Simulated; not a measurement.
# Be2Co2, PBE with spin-orbit coupling: a self-consistent calculation at fixed positions

Program: an electronic-structure code (development build), plane waves with its own PAW datasets. The cell is a known structure type with other elements put in, at an estimated volume. It was generated, and needn't be a real material.

## Input

Lengths are in Å, energies in eV and positions fractional. Keys for the starting density, mixing and convergence are left out.

```yaml
crystal:
  lattice:
    - [2.630133, 0.0, 0.0]
    - [0.0, 2.630133, 0.0]
    - [0.0, 0.0, 5.260266]
  atoms:
    - { symbol: Be, position: [0.0, 0.0, 0.0] }
    - { symbol: Co, position: [0.5, 0.5, 0.25], spin: 2.84, spin_axis: [0.0, 0.0, 1.0] }
    - { symbol: Be, position: [0.0, 0.0, 0.5] }
    - { symbol: Co, position: [0.5, 0.5, 0.75], spin: 2.84, spin_axis: [1.0, 0.0, 0.0] }
kpoints:
  mp_grid: { grid: [7, 7, 4], shift: [0.0, 0.0, 0.5] }
magnetization:
  noncollinear: true
  spin_orbit: true
scf:
  occupations: { method: fermi_dirac }
hamiltonian:
  pseudopotentials: { kind: paw_fr }
  xc: pbe
basis:
  ecutwfc: 420
```

## Result

The moments were held by a constraint that the input above leaves out: spin_locking {"lock_directions": true}.

- Free energy: -10439.5621 eV per cell, -2609.8905 eV per atom (its zero depends on the PAW datasets)
- Energy extrapolated to zero smearing: -10439.4952 eV per cell
- Valence electrons: 38
- k-points at the start of the run: 56
- Spin: spinor wavefunctions, with every site's spin moment under 0.01 μB

Electrons near each atom are the smooth valence density's integral over a sphere (radii in Å: Be 1.31, Co 1.39). The spheres may overlap, only waves up to 11 Å⁻¹ are summed, and the values aren't ionic charges.

| Atom | Electrons |
|---|---|
| Be 1 | 2.45 |
| Co 2 | 17.19 |
| Be 3 | 2.45 |
| Co 4 | 17.19 |

Long-wave Fourier components of the smooth valence density, as its integral over the cell times exp(-iG·r), in electrons:

| h k l | d, Å | Re | Im |
|---|---|---|---|
| 0 0 2 | 2.630 | -22.5 | 0.00 |
| 0 1 0 | 2.630 | -22.6 | 0.00 |
| 1 0 0 | 2.630 | -22.6 | 0.00 |
| 0 1 2 | 1.860 | 17.8 | 0.00 |
| 0 1 -2 | 1.860 | 17.8 | 0.00 |
| 1 0 2 | 1.860 | 17.8 | 0.00 |
| 1 0 -2 | 1.860 | 17.8 | 0.00 |
| 1 1 0 | 1.860 | 17.8 | 0.00 |
| 1 -1 0 | 1.860 | 17.8 | 0.00 |
| 1 1 2 | 1.518 | -14.5 | 0.00 |
| 1 1 -2 | 1.518 | -14.5 | 0.00 |
| 1 -1 2 | 1.518 | -14.5 | 0.00 |
| 1 -1 -2 | 1.518 | -14.5 | 0.00 |
| 0 0 4 | 1.315 | 11.6 | 0.00 |
